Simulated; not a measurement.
# Hf5P3, revPBE: a self-consistent calculation at fixed positions

Program: an electronic-structure code (development build), plane waves with its own PAW datasets. The system is an isolated atom, molecule or cluster in a periodic box.

## Input

Lengths are in Å, energies in eV and positions fractional. Keys for the starting density, mixing and convergence are left out.

```yaml
crystal:
  lattice:
    - [13.52174, 0.0, 0.0]
    - [0.0, 11.091237, 0.0]
    - [0.0, 0.0, 12.082416]
  atoms:
    - { symbol: Hf, position: [0.504531333, 0.338119588, 0.41310238], spin: 0.125 }
    - { symbol: P, position: [0.389661034, 0.499249604, 0.501052614], spin: 0.125 }
    - { symbol: P, position: [0.611704263, 0.506639791, 0.326280914], spin: 0.125 }
    - { symbol: Hf, position: [0.722234827, 0.507171635, 0.498049974], spin: 0.125 }
    - { symbol: P, position: [0.613126254, 0.338106233, 0.589313432], spin: 0.125 }
    - { symbol: Hf, position: [0.277765173, 0.498014479, 0.32515153], spin: 0.125 }
    - { symbol: Hf, position: [0.499067936, 0.49449764, 0.67484847], spin: 0.125 }
    - { symbol: Hf, position: [0.501471802, 0.661893767, 0.410118101], spin: 0.125 }
kpoints:
  mp_grid: { grid: [1, 1, 1], shift: [0.0, 0.0, 0.0] }
magnetization:
  spin_polarized: true
scf:
  occupations: { method: gaussian, width: 0.1174 }
hamiltonian:
  pseudopotentials: { kind: paw }
  xc: revpbe
basis:
  ecutwfc: 420
```

## Result

- Free energy: -80913.0895 eV per cell, -10114.1362 eV per atom (its zero depends on the PAW datasets)
- Energy extrapolated to zero smearing: -80913.0557 eV per cell
- Valence electrons: 145
- k-points at the start of the run: 1
- Spin: collinear
- Total spin moment of the cell: about 5.0 μB

Electrons near each atom are the smooth valence density's integral over a sphere (radii in Å: Hf 1.40, P 1.39). The spheres may overlap, only waves up to 11 Å⁻¹ are summed, and the values aren't ionic charges. The spin moments are the program's own, from other spheres that don't overlap.

| Atom | Electrons | Spin moment, μB |
|---|---|---|
| Hf 1 | 23.83 | 0.26 |
| P 2 | 4.69 | -0.01 |
| P 3 | 4.61 | -0.01 |
| Hf 4 | 23.73 | 0.39 |
| P 5 | 4.55 | 0.02 |
| Hf 6 | 23.65 | 0.37 |
| Hf 7 | 23.77 | 0.38 |
| Hf 8 | 23.78 | 0.26 |

Long-wave Fourier components of the smooth valence density, as its integral over the cell times exp(-iG·r), in electrons:

| h k l | d, Å | Re | Im |
|---|---|---|---|
| 1 0 0 | 13.522 | -95.8 | 4.04 |
| 0 0 1 | 12.082 | -102 | -28.4 |
| 0 1 0 | 11.091 | -113 | -3.93 |
| 1 0 1 | 9.010 | 47.5 | -5.68 |
| 1 0 -1 | 9.010 | 86.6 | -23.9 |
| 1 1 0 | 8.575 | 68.8 | 1.56 |
| 1 -1 0 | 8.575 | 66.0 | -5.40 |
| 0 1 1 | 8.171 | 79.6 | 19.3 |
| 0 1 -1 | 8.171 | 73.4 | -13.8 |
| 1 1 1 | 6.993 | -29.7 | 13.5 |
| 1 1 -1 | 6.993 | -61.1 | 6.53 |
| 1 -1 1 | 6.993 | -22.3 | 16.0 |
| 1 -1 -1 | 6.993 | -64.1 | 14.8 |
| 2 0 0 | 6.761 | 28.4 | -5.73 |

This state isn't known to be the ground state.
